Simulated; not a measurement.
# NH2, PBE: a self-consistent calculation at fixed positions

Program: an electronic-structure code (development build), plane waves with its own PAW datasets. The system is an isolated atom, molecule or cluster in a periodic box.

## Input

Lengths are in Å, energies in eV and positions fractional. Keys for the starting density, mixing and convergence are left out.

```yaml
crystal:
  lattice:
    - [9.678815, 0.0, 0.0]
    - [0.0, 9.866156, 0.0]
    - [0.0, 0.0, 9.953308]
  atoms:
    - { symbol: "N", position: [0.489788635, 0.461686977, 0.511659343], spin: 1.0 }
    - { symbol: H, position: [0.551763458, 0.538313023, 0.56416628] }
    - { symbol: H, position: [0.448236542, 0.534148289, 0.43583372] }
kpoints:
  mp_grid: { grid: [1, 1, 1], shift: [0.0, 0.0, 0.0] }
magnetization:
  spin_polarized: true
scf:
  occupations: { method: gaussian, width: 0.1699 }
hamiltonian:
  pseudopotentials: { kind: paw }
  xc: pbe
basis:
  ecutwfc: 420
```

## Result

- Free energy: -413.9514 eV per cell, -137.9838 eV per atom (its zero depends on the PAW datasets)
- Energy extrapolated to zero smearing: -413.9514 eV per cell
- Valence electrons: 7
- k-points at the start of the run: 1
- Spin: collinear
- Total spin moment of the cell: about 1.0 μB

Electrons near each atom are the smooth valence density's integral over a sphere (radii in Å: N 1.02, H 0.66). The spheres may overlap, only waves up to 11 Å⁻¹ are summed, and the values aren't ionic charges. The spin moments are the program's own, from other spheres that don't overlap.

| Atom | Electrons | Spin moment, μB |
|---|---|---|
| N 1 | 4.78 | 0.29 |
| H 2 | 0.84 | -0.01 |
| H 3 | 0.82 | -0.01 |

Long-wave Fourier components of the smooth valence density, as its integral over the cell times exp(-iG·r), in electrons:

| h k l | d, Å | Re | Im |
|---|---|---|---|
| 0 0 1 | 9.953 | -6.57 | 0.38 |
| 0 1 0 | 9.866 | -6.47 | -0.91 |
| 1 0 0 | 9.679 | -6.59 | -0.34 |
| 0 1 1 | 7.007 | 6.17 | 0.54 |
| 0 1 -1 | 7.007 | 5.99 | 1.24 |
| 1 0 1 | 6.939 | 6.04 | -0.04 |
| 1 0 -1 | 6.939 | 6.35 | 0.68 |
| 1 1 0 | 6.909 | 6.02 | 1.19 |
| 1 -1 0 | 6.909 | 6.20 | -0.57 |
| 1 1 1 | 5.676 | -5.59 | -0.86 |
| 1 1 -1 | 5.676 | -5.72 | -1.44 |
| 1 -1 1 | 5.676 | -5.59 | 0.93 |
| 1 -1 -1 | 5.676 | -6.06 | 0.19 |
| 0 0 2 | 4.977 | 5.45 | -0.66 |

This state isn't known to be the ground state.
